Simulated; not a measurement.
# Zn4P6Br2, a composed functional: a self-consistent calculation at fixed positions

Program: an electronic-structure code (development build), plane waves with its own PAW datasets. The cell is disordered. It was generated, and needn't be a real material.

## Input

Lengths are in Å, energies in eV and positions fractional. Keys for the starting density, mixing and convergence are left out.

```yaml
crystal:
  lattice:
    - [6.015953, 1.180065, -0.775636]
    - [-1.78385, 5.883108, 0.177319]
    - [-0.165252, -0.246611, 6.646104]
  atoms:
    - { symbol: Zn, position: [0.483541, 0.907777, 0.573725] }
    - { symbol: Zn, position: [0.138552, 0.114716, 0.32273] }
    - { symbol: Zn, position: [0.749174, 0.789245, 0.276666] }
    - { symbol: Zn, position: [0.338354, 0.250967, 0.864684] }
    - { symbol: P, position: [0.160915, 0.629508, 0.243201] }
    - { symbol: P, position: [0.98164, 0.916277, 0.659503] }
    - { symbol: P, position: [0.394329, 0.798163, 0.9616] }
    - { symbol: P, position: [0.764513, 0.337859, 0.295567] }
    - { symbol: P, position: [0.064795, 0.502128, 0.608264] }
    - { symbol: P, position: [0.463253, 0.455403, 0.512332] }
    - { symbol: Br, position: [0.765574, 0.09145, 0.946678] }
    - { symbol: Br, position: [0.76082, 0.549804, 0.867167] }
kpoints:
  mp_grid: { grid: [3, 3, 3], shift: [0.0, 0.0, 0.0] }
magnetization:
  spin_polarized: false
scf:
  occupations: { method: fermi_dirac, width: 0.0199 }
  lower_state_search: "off"
hamiltonian:
  pseudopotentials: { kind: paw }
  xc: { exchange: b88, correlation: lda }
basis:
  ecutwfc: 420
```

## Result

- Free energy: -23752.5101 eV per cell, -1979.3758 eV per atom (its zero depends on the PAW datasets)
- Energy extrapolated to zero smearing: -23752.5038 eV per cell
- Valence electrons: 92
- k-points at the start of the run: 14
- Spin: not polarised

Electrons near each atom are the smooth valence density's integral over a sphere (radii in Å: Zn 1.40, P 1.39, Br 1.40). The spheres may overlap, only waves up to 11 Å⁻¹ are summed, and the values aren't ionic charges.

| Atom | Electrons |
|---|---|
| Zn 1 | 10.94 |
| Zn 2 | 10.94 |
| Zn 3 | 10.97 |
| Zn 4 | 10.91 |
| P 5 | 4.12 |
| P 6 | 4.07 |
| P 7 | 4.08 |
| P 8 | 4.13 |
| P 9 | 4.17 |
| P 10 | 4.17 |
| Br 11 | 6.13 |
| Br 12 | 6.11 |

Long-wave Fourier components of the smooth valence density, as its integral over the cell times exp(-iG·r), in electrons:

| h k l | d, Å | Re | Im |
|---|---|---|---|
| 0 0 1 | 6.570 | -6.19 | -1.99 |
| 0 1 0 | 6.117 | 11.2 | 1.33 |
| 1 0 0 | 6.070 | -5.59 | -0.32 |
| 1 0 -1 | 4.856 | -6.35 | 15.7 |
| 1 -1 0 | 4.553 | 12.8 | 0.79 |
| 0 1 -1 | 4.513 | -11.4 | -4.44 |
| 0 1 1 | 4.442 | 0.83 | -11.3 |
| 1 0 1 | 4.145 | 6.25 | -8.92 |
| 1 1 0 | 4.099 | -18.0 | -6.44 |
| 1 -1 -1 | 3.943 | -1.54 | 5.47 |
| 1 1 -1 | 3.676 | 8.94 | 10.3 |
| 1 -1 1 | 3.569 | 6.33 | -14.4 |
| 1 1 1 | 3.308 | -3.00 | 6.22 |
| 0 0 2 | 3.285 | -7.56 | 14.8 |

This state isn't known to be the ground state.
